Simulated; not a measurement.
# Ga2Pt2Mn2, PBE: a self-consistent calculation at fixed positions

Program: an electronic-structure code (development build), plane waves with its own PAW datasets. The cell is strained, with displaced atoms. It was generated, and needn't be a real material.

## Input

Lengths are in Å, energies in eV and positions fractional. Keys for the starting density, mixing and convergence are left out.

```yaml
crystal:
  lattice:
    - [4.366106, -0.00125, 0.010231]
    - [-2.184135, 3.786343, -0.021314]
    - [0.013182, -0.024098, 5.619406]
  atoms:
    - { symbol: Ga, position: [0.26353, 0.627763, 0.755459] }
    - { symbol: Ga, position: [0.698445, 0.356434, 0.263962] }
    - { symbol: Pt, position: [0.322617, 0.66913, 0.244402] }
    - { symbol: Pt, position: [0.662816, 0.332286, 0.747452] }
    - { symbol: Mn, position: [0.943677, 0.973703, 0.919022], spin: 4.5 }
    - { symbol: Mn, position: [0.954131, 0.963297, 0.498786], spin: -4.5 }
kpoints:
  mp_grid: { grid: [5, 5, 3], shift: [0.0, 0.0, 0.0] }
magnetization:
  spin_polarized: true
  magnetic_field: 284.88
scf:
  occupations: { method: fermi_dirac }
hamiltonian:
  pseudopotentials: { kind: paw }
  xc: pbe
basis:
  ecutwfc: 420
```

## Result

- Free energy: -40411.3321 eV per cell, -6735.2220 eV per atom (its zero depends on the PAW datasets)
- Energy extrapolated to zero smearing: -40411.2728 eV per cell
- Valence electrons: 92
- k-points at the start of the run: 38
- Spin: collinear
- Total spin moment of the cell: about 0.2 μB

Electrons near each atom are the smooth valence density's integral over a sphere (radii in Å: Ga 1.40, Pt 1.40, Mn 1.40). The spheres may overlap, only waves up to 11 Å⁻¹ are summed, and the values aren't ionic charges. The spin moments are the program's own, from other spheres that don't overlap.

| Atom | Electrons | Spin moment, μB |
|---|---|---|
| Ga 1 | 12.50 | 0.01 |
| Ga 2 | 12.32 | -0.01 |
| Pt 3 | 17.07 | 0.07 |
| Pt 4 | 17.20 | -0.07 |
| Mn 5 | 14.40 | -3.25 |
| Mn 6 | 14.30 | 3.36 |

Long-wave Fourier components of the smooth valence density, as the integral over the cell of the density times exp(-iG·r), in electrons:

| h k l | d, Å | Re | Im |
|---|---|---|---|
| 0 0 1 | 5.619 | -2.00 | 6.42 |
| 0 1 0 | 3.786 | -3.18 | 4.02 |
| 1 -1 0 | 3.783 | -2.77 | 1.34 |
| 1 0 0 | 3.781 | 5.62 | 6.33 |
| 0 1 -1 | 3.152 | -5.99 | -3.82 |
| 1 -1 1 | 3.150 | 2.08 | 7.53 |
| 1 0 -1 | 3.138 | 2.26 | -7.52 |
| 1 0 1 | 3.137 | -4.94 | 4.68 |
| 0 1 1 | 3.127 | 3.89 | 4.72 |
| 1 -1 -1 | 3.126 | -4.82 | -2.42 |
| 0 0 2 | 2.810 | -22.6 | 9.71 |
| 0 1 -2 | 2.265 | 30.3 | -3.34 |
| 1 -1 2 | 2.265 | 29.5 | 8.79 |
| 1 0 -2 | 2.256 | 26.0 | -2.04 |

This state isn't known to be the ground state.
